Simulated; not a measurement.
# Cl4Lu, r2SCAN: a self-consistent calculation at fixed positions

Program: an electronic-structure code (development build), plane waves with its own PAW datasets. The cell is a known structure type with other elements put in, then strained and with its atoms displaced. It was generated, and needn't be a real material.

## Input

Lengths are in Å, energies in eV and positions fractional. Keys for the starting density, mixing and convergence are left out.

```yaml
crystal:
  lattice:
    - [0.011552, -0.027384, 4.573039]
    - [3.69948, -3.719184, 2.317746]
    - [3.692702, 3.723957, -2.299217]
  atoms:
    - { symbol: Cl, position: [0.410879, 0.779284, 0.583284] }
    - { symbol: Cl, position: [0.24076, 0.381122, 0.784556] }
    - { symbol: Cl, position: [0.590587, 0.221855, 0.399939] }
    - { symbol: Cl, position: [0.790153, 0.610364, 0.186789] }
    - { symbol: Lu, position: [0.978179, 0.989449, 0.983905] }
kpoints:
  mp_grid: { grid: [5, 4, 4], shift: [0.0, 0.5, 0.0] }
magnetization:
  spin_polarized: false
scf:
  occupations: { method: fermi_dirac }
  lower_state_search: "off"
hamiltonian:
  pseudopotentials: { kind: paw }
  xc: r2scan
basis:
  ecutwfc: 500
```

## Result

- Free energy: -19083.4836 eV per cell, -3816.6967 eV per atom (its zero depends on the PAW datasets)
- Energy extrapolated to zero smearing: -19083.3948 eV per cell
- Valence electrons: 53
- k-points at the start of the run: 40
- Spin: not polarised

Electrons near each atom are the smooth valence density's integral over a sphere (radii in Å: Cl 1.28, Lu 1.40). The spheres may overlap, only waves up to 11 Å⁻¹ are summed, and the values aren't ionic charges.

| Atom | Electrons |
|---|---|
| Cl 1 | 6.08 |
| Cl 2 | 6.10 |
| Cl 3 | 6.07 |
| Cl 4 | 6.10 |
| Lu 5 | 22.26 |

Long-wave Fourier components of the smooth valence density, as its integral over the cell times exp(-iG·r), in electrons:

| h k l | d, Å | Re | Im |
|---|---|---|---|
| 0 0 1 | 5.239 | 14.9 | 1.94 |
| 0 1 0 | 5.232 | 14.6 | 1.17 |
| 1 1 -1 | 3.913 | 14.9 | 1.90 |
| 1 1 0 | 3.898 | 15.1 | 4.38 |
| 1 0 -1 | 3.880 | 14.7 | 2.05 |
| 1 0 0 | 3.872 | 12.5 | 2.56 |
| 0 1 -1 | 3.708 | 14.5 | -0.36 |
| 0 1 1 | 3.696 | 15.9 | 3.26 |
| 1 2 -1 | 2.699 | 13.6 | 2.70 |
| 1 1 -2 | 2.695 | 27.5 | -2.09 |
| 1 2 0 | 2.692 | 27.1 | 3.95 |
| 1 0 -2 | 2.682 | 12.9 | 0.01 |
| 1 1 1 | 2.680 | 11.5 | 4.80 |
| 1 0 1 | 2.674 | 26.9 | 3.99 |

This state isn't known to be the ground state.
